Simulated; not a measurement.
# Cl4I4Nb2, r2SCAN: a self-consistent calculation at fixed positions

Program: an electronic-structure code (development build), plane waves with its own PAW datasets. The cell is a known structure type with other elements put in, at an estimated volume. It was generated, and needn't be a real material.

## Input

Lengths are in Å, energies in eV and positions fractional. Keys for the starting density, mixing and convergence are left out.

```yaml
crystal:
  lattice:
    - [7.046114, 0.0, 0.0]
    - [-3.518264, 6.34451, 0.0]
    - [-2.933259, 1.983509, 7.237169]
  atoms:
    - { symbol: Cl, position: [0.5747, 0.3522, 0.2157] }
    - { symbol: Cl, position: [0.4253, 0.6478, 0.7843] }
    - { symbol: I, position: [0.9165, 0.1049, 0.6679] }
    - { symbol: I, position: [0.0835, 0.8951, 0.3321] }
    - { symbol: Cl, position: [0.1603, 0.5113, 0.2164] }
    - { symbol: Cl, position: [0.8397, 0.4887, 0.7836] }
    - { symbol: I, position: [0.2673, 0.0465, 0.8542] }
    - { symbol: I, position: [0.7327, 0.9535, 0.1458] }
    - { symbol: Nb, position: [0.129, 0.2601, 0.9997] }
    - { symbol: Nb, position: [0.871, 0.7399, 0.0003] }
kpoints:
  mp_grid: { grid: [3, 3, 3], shift: [0.0, 0.0, 0.5] }
magnetization:
  spin_polarized: false
scf:
  occupations: { method: gaussian, width: 0.0324 }
  lower_state_search: "off"
hamiltonian:
  pseudopotentials: { kind: paw }
  xc: r2scan
basis:
  ecutwfc: 500
```

## Result

- Free energy: -43575.8261 eV per cell, -4357.5826 eV per atom (its zero depends on the PAW datasets)
- Energy extrapolated to zero smearing: -43575.8224 eV per cell
- Valence electrons: 122
- k-points at the start of the run: 14
- Spin: not polarised

Electrons near each atom are the smooth valence density's integral over a sphere (radii in Å: Cl 1.28, I 1.40, Nb 1.40). The spheres may overlap, only waves up to 11 Å⁻¹ are summed, and the values aren't ionic charges.

| Atom | Electrons |
|---|---|
| Cl 1 | 6.15 |
| Cl 2 | 6.15 |
| I 3 | 15.21 |
| I 4 | 15.21 |
| Cl 5 | 6.15 |
| Cl 6 | 6.15 |
| I 7 | 15.19 |
| I 8 | 15.19 |
| Nb 9 | 10.94 |
| Nb 10 | 10.94 |

Long-wave Fourier components of the smooth valence density, as its integral over the cell times exp(-iG·r), in electrons:

| h k l | d, Å | Re | Im |
|---|---|---|---|
| 0 0 1 | 7.237 | 31.3 | 0.00 |
| 0 1 0 | 6.119 | 30.7 | 0.00 |
| 1 0 0 | 6.016 | 32.4 | 0.00 |
| 1 -1 -1 | 5.788 | 13.9 | 0.00 |
| 1 -1 0 | 5.536 | 25.0 | 0.00 |
| 0 1 1 | 5.434 | 13.8 | 0.00 |
| 1 0 -1 | 5.214 | -6.15 | 0.00 |
| 1 0 1 | 4.201 | 4.20 | 0.00 |
| 0 1 -1 | 4.162 | -11.4 | 0.00 |
| 1 -1 -2 | 3.915 | -32.3 | 0.00 |
| 1 -1 1 | 3.686 | 6.26 | 0.00 |
| 1 1 0 | 3.626 | 5.79 | 0.00 |
| 1 -2 -1 | 3.619 | 3.39 | 0.00 |
| 0 0 2 | 3.619 | -17.9 | 0.00 |

This state isn't known to be the ground state.
